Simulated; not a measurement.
# Mg2Na2As2, a composed functional: a self-consistent calculation at fixed positions

Program: an electronic-structure code (development build), plane waves with its own PAW datasets. The cell is disordered. It was generated, and needn't be a real material.

## Input

Lengths are in Å, energies in eV and positions fractional. Keys for the starting density, mixing and convergence are left out.

```yaml
crystal:
  lattice:
    - [4.848478, 0.275235, 0.18176]
    - [0.734348, 5.964143, -1.154191]
    - [0.211187, 0.444338, 5.134616]
  atoms:
    - { symbol: Mg, position: [0.671482, 0.421369, 0.075065] }
    - { symbol: Mg, position: [0.113472, 0.65684, 0.23568] }
    - { symbol: Na, position: [0.919949, 0.226319, 0.517159] }
    - { symbol: Na, position: [0.814866, 0.792448, 0.776514] }
    - { symbol: As, position: [0.346491, 0.14896, 0.854773] }
    - { symbol: As, position: [0.380135, 0.52873, 0.658175] }
kpoints:
  mp_grid: { grid: [4, 3, 4], shift: [0.0, 0.5, 0.0] }
magnetization:
  spin_polarized: false
scf:
  occupations: { method: fermi_dirac }
  lower_state_search: "off"
hamiltonian:
  pseudopotentials: { kind: paw }
  xc: { exchange: r2scan, correlation: pbe }
basis:
  ecutwfc: 500
```

## Result

- Free energy: -16558.5271 eV per cell, -2759.7545 eV per atom (its zero depends on the PAW datasets)
- Energy extrapolated to zero smearing: -16558.5152 eV per cell
- Valence electrons: 68
- k-points at the start of the run: 26
- Spin: not polarised

Electrons near each atom are the smooth valence density's integral over a sphere (radii in Å: Mg 1.40, Na 1.40, As 1.40). The spheres may overlap, only waves up to 11 Å⁻¹ are summed, and the values aren't ionic charges.

| Atom | Electrons |
|---|---|
| Mg 1 | 8.87 |
| Mg 2 | 8.83 |
| Na 3 | 8.29 |
| Na 4 | 8.34 |
| As 5 | 13.95 |
| As 6 | 14.06 |

Long-wave Fourier components of the smooth valence density, as the integral over the cell of the density times exp(-iG·r), in electrons:

| h k l | d, Å | Re | Im |
|---|---|---|---|
| 0 1 0 | 5.992 | -14.6 | -5.40 |
| 0 0 1 | 5.106 | 2.79 | 17.3 |
| 1 0 0 | 4.766 | -4.32 | -6.32 |
| 0 1 -1 | 4.128 | -1.07 | -6.82 |
| 1 1 0 | 4.102 | 4.18 | 8.34 |
| 0 1 1 | 3.683 | 7.31 | 4.10 |
| 1 0 1 | 3.675 | -2.57 | -10.9 |
| 1 -1 0 | 3.444 | 7.45 | -5.57 |
| 1 0 -1 | 3.320 | -12.3 | 13.8 |
| 1 1 1 | 3.212 | -13.5 | -9.14 |
| 1 1 -1 | 3.184 | -8.00 | 9.03 |
| 1 -1 1 | 3.060 | -2.64 | -2.57 |
| 0 2 0 | 2.996 | -4.45 | -12.6 |
| 1 2 0 | 2.768 | -37.3 | -6.95 |

This state isn't known to be the ground state.
